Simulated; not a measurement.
# N4Sr2, r2SCAN: a self-consistent calculation at fixed positions

Program: an electronic-structure code (development build), plane waves with its own PAW datasets. The cell is a known structure type with other elements put in, at an estimated volume. It was generated, and needn't be a real material.

## Input

Lengths are in Å, energies in eV and positions fractional. Keys for the starting density, mixing and convergence are left out.

```yaml
crystal:
  lattice:
    - [3.514531, 2.228838, 0.0]
    - [3.514531, -2.228838, 0.0]
    - [2.269353, 0.0, -7.322057]
  atoms:
    - { symbol: "N", position: [0.443, 0.113, 0.939] }
    - { symbol: "N", position: [0.887, 0.557, 0.561] }
    - { symbol: "N", position: [0.557, 0.887, 0.061] }
    - { symbol: "N", position: [0.113, 0.443, 0.439] }
    - { symbol: Sr, position: [0.1833, 0.8167, 0.75] }
    - { symbol: Sr, position: [0.8167, 0.1833, 0.25] }
kpoints:
  mp_grid: { grid: [5, 5, 3], shift: [0.5, 0.5, 0.0] }
magnetization:
  spin_polarized: false
scf:
  occupations: { method: fermi_dirac }
  lower_state_search: "off"
hamiltonian:
  pseudopotentials: { kind: paw }
  xc: r2scan
basis:
  ecutwfc: 500
```

## Result

- Free energy: -8651.6545 eV per cell, -1441.9424 eV per atom (its zero depends on the PAW datasets)
- Energy extrapolated to zero smearing: -8651.5777 eV per cell
- Valence electrons: 40
- k-points at the start of the run: 24
- Spin: not polarised

Electrons near each atom are the smooth valence density's integral over a sphere (radii in Å: N 1.02, Sr 1.40). The spheres may overlap, only waves up to 11 Å⁻¹ are summed, and the values aren't ionic charges.

| Atom | Electrons |
|---|---|
| N 1 | 5.49 |
| N 2 | 5.49 |
| N 3 | 5.49 |
| N 4 | 5.49 |
| Sr 5 | 8.01 |
| Sr 6 | 8.01 |

Long-wave Fourier components of the smooth valence density, as the integral over the cell of the density times exp(-iG·r), in electrons:

| h k l | d, Å | Re | Im |
|---|---|---|---|
| 0 1 0 | 3.714 | 3.16 | 0.00 |
| 1 0 0 | 3.714 | 3.16 | 0.00 |
| 0 0 2 | 3.661 | -0.54 | 0.00 |
| 0 1 1 | 3.555 | 2.49 | 0.00 |
| 1 0 1 | 3.555 | -2.49 | 0.00 |
| 1 1 0 | 3.357 | -3.22 | 0.00 |
| 0 1 -1 | 3.113 | 18.5 | 0.00 |
| 1 0 -1 | 3.113 | -18.5 | 0.00 |
| 1 1 2 | 2.947 | -21.2 | 0.00 |
| 0 1 2 | 2.851 | 0.32 | 0.00 |
| 1 0 2 | 2.851 | 0.32 | 0.00 |
| 0 1 -2 | 2.417 | -7.61 | 0.00 |
| 1 0 -2 | 2.417 | -7.61 | 0.00 |
| 1 -1 0 | 2.229 | -8.41 | 0.00 |

This state isn't known to be the ground state.
